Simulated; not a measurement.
# Hg4Br4S4Cu4Be, PBE: a self-consistent calculation at fixed positions

Program: an electronic-structure code (development build), plane waves with its own PAW datasets. The cell is a crystal's, with a point defect. It was generated, and needn't be a real material.

## Input

Lengths are in Å, energies in eV and positions fractional. Keys for the starting density, mixing and convergence are left out.

```yaml
crystal:
  lattice:
    - [9.903308, 0.128694, 0.101612]
    - [0.118084, 9.283945, 0.170718]
    - [0.042009, 0.076921, 4.242533]
  atoms:
    - { symbol: Hg, position: [0.248041, 0.230103, 0.480746] }
    - { symbol: Hg, position: [0.753581, 0.785409, 0.478101] }
    - { symbol: Br, position: [0.242203, 0.984434, 0.965714] }
    - { symbol: Br, position: [0.750397, 0.030939, 0.001383] }
    - { symbol: Hg, position: [0.495412, 0.500377, 0.500436] }
    - { symbol: Hg, position: [0.99666, 0.499553, 0.51213] }
    - { symbol: S, position: [0.4748, 0.234211, 0.497345] }
    - { symbol: S, position: [0.514305, 0.762403, 0.500315] }
    - { symbol: S, position: [0.986957, 0.758226, 0.481865] }
    - { symbol: S, position: [0.019744, 0.241327, 0.507019] }
    - { symbol: Br, position: [0.252159, 0.540949, 0.012525] }
    - { symbol: Br, position: [0.744997, 0.459902, 0.999623] }
    - { symbol: Cu, position: [0.572275, 0.211374, 0.994224] }
    - { symbol: Cu, position: [0.424907, 0.799815, 0.991709] }
    - { symbol: Cu, position: [0.071985, 0.783248, 0.992285] }
    - { symbol: Cu, position: [0.933184, 0.214163, 0.012503] }
    - { symbol: Be, position: [0.978427, 0.985535, 0.648193] }
kpoints:
  mp_grid: { grid: [2, 2, 4], shift: [0.5, 0.0, 0.5] }
magnetization:
  spin_polarized: false
scf:
  occupations: { method: fermi_dirac }
  lower_state_search: "off"
hamiltonian:
  pseudopotentials: { kind: paw }
  xc: pbe
basis:
  ecutwfc: 420
```

## Result

- Free energy: -96589.3191 eV per cell, -5681.7247 eV per atom (its zero depends on the PAW datasets)
- Energy extrapolated to zero smearing: -96589.2443 eV per cell
- Valence electrons: 210
- k-points at the start of the run: 8
- Spin: not polarised

Electrons near each atom are the smooth valence density's integral over a sphere (radii in Å: Hg 1.40, Br 1.40, S 1.32, Cu 1.40, Be 1.31). The spheres may overlap, only waves up to 11 Å⁻¹ are summed, and the values aren't ionic charges.

| Atom | Electrons |
|---|---|
| Hg 1 | 18.81 |
| Hg 2 | 18.69 |
| Br 3 | 6.13 |
| Br 4 | 6.14 |
| Hg 5 | 18.55 |
| Hg 6 | 18.70 |
| S 7 | 5.51 |
| S 8 | 5.43 |
| S 9 | 5.61 |
| S 10 | 5.61 |
| Br 11 | 6.01 |
| Br 12 | 6.01 |
| Cu 13 | 18.46 |
| Cu 14 | 18.44 |
| Cu 15 | 18.51 |
| Cu 16 | 18.47 |
| Be 17 | 1.47 |

Long-wave Fourier components of the smooth valence density, as its integral over the cell times exp(-iG·r), in electrons:

| h k l | d, Å | Re | Im |
|---|---|---|---|
| 1 0 0 | 9.899 | 2.86 | -1.38 |
| 0 1 0 | 9.277 | -9.88 | -1.03 |
| 1 1 0 | 6.856 | -2.94 | 1.74 |
| 1 -1 0 | 6.686 | 2.74 | 0.78 |
| 2 0 0 | 4.950 | 40.4 | 1.50 |
| 0 2 0 | 4.638 | -54.5 | 3.54 |
| 2 1 0 | 4.413 | -26.4 | -0.82 |
| 2 -1 0 | 4.322 | -23.1 | 0.08 |
| 1 2 0 | 4.242 | -0.68 | -0.26 |
| 0 0 1 | 4.240 | 5.37 | -0.82 |
| 1 -2 0 | 4.160 | -2.57 | 2.99 |
| 1 0 1 | 3.925 | 1.07 | -0.36 |
| 0 1 1 | 3.910 | 37.2 | -0.17 |
| 1 0 -1 | 3.870 | -2.37 | 0.09 |

This state isn't known to be the ground state.
